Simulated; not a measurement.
# AsLi2S4, PBE: a self-consistent calculation at fixed positions

Program: an electronic-structure code (development build), plane waves with its own PAW datasets. The cell is a slab in vacuum. It was generated, and needn't be a real material.

## Input

Lengths are in Å, energies in eV and positions fractional. Keys for the starting density, mixing and convergence are left out.

```yaml
crystal:
  lattice:
    - [5.726365, 0.0, 0.0]
    - [0.003434, -5.723736, 0.0]
    - [0.0, 0.0, 14.813846]
  atoms:
    - { symbol: As, position: [0.436009, 0.923416, 0.108498] }
    - { symbol: Li, position: [0.92992, 0.931987, 0.260191] }
    - { symbol: S, position: [0.210464, 0.706483, 0.178305] }
    - { symbol: S, position: [0.197526, 0.141258, 0.040064] }
    - { symbol: S, position: [0.632029, 0.157271, 0.179642] }
    - { symbol: S, position: [0.657033, 0.713368, 0.039886] }
    - { symbol: Li, position: [0.436953, 0.435508, 0.261872] }
kpoints:
  mp_grid: { grid: [3, 3, 1], shift: [0.0, 0.0, 0.0] }
magnetization:
  spin_polarized: false
scf:
  occupations: { method: fermi_dirac }
  lower_state_search: "off"
hamiltonian:
  pseudopotentials: { kind: paw }
  xc: pbe
basis:
  ecutwfc: 420
```

## Result

- Free energy: -8873.6822 eV per cell, -1267.6689 eV per atom (its zero depends on the PAW datasets)
- Energy extrapolated to zero smearing: -8873.5805 eV per cell
- Valence electrons: 45
- k-points at the start of the run: 5
- Spin: not polarised

Electrons near each atom are the smooth valence density's integral over a sphere (radii in Å: As 1.40, Li 1.40, S 1.32). The spheres may overlap, only waves up to 11 Å⁻¹ are summed, and the values aren't ionic charges.

| Atom | Electrons |
|---|---|
| As 1 | 15.22 |
| Li 2 | 2.55 |
| S 3 | 5.50 |
| S 4 | 5.24 |
| S 5 | 5.54 |
| S 6 | 5.37 |
| Li 7 | 2.68 |

Long-wave Fourier components of the smooth valence density, as its integral over the cell times exp(-iG·r), in electrons:

| h k l | d, Å | Re | Im |
|---|---|---|---|
| 0 0 1 | 14.814 | 27.7 | -28.2 |
| 0 0 2 | 7.407 | 0.26 | -26.4 |
| 1 0 0 | 5.726 | -15.3 | -6.75 |
| 0 1 0 | 5.724 | 14.9 | 7.70 |
| 1 0 1 | 5.341 | -15.2 | 4.75 |
| 1 0 -1 | 5.341 | -6.76 | -14.5 |
| 0 1 1 | 5.339 | 15.7 | -3.06 |
| 0 1 -1 | 5.339 | 6.62 | 14.6 |
| 0 0 3 | 4.938 | -7.40 | -10.4 |
| 1 0 2 | 4.530 | -7.46 | 11.8 |
| 1 0 -2 | 4.530 | 3.74 | -13.4 |
| 0 1 2 | 4.529 | 9.18 | -10.6 |
| 0 1 -2 | 4.529 | -3.46 | 13.7 |
| 1 1 0 | 4.049 | -4.76 | -6.00 |

This state isn't known to be the ground state.
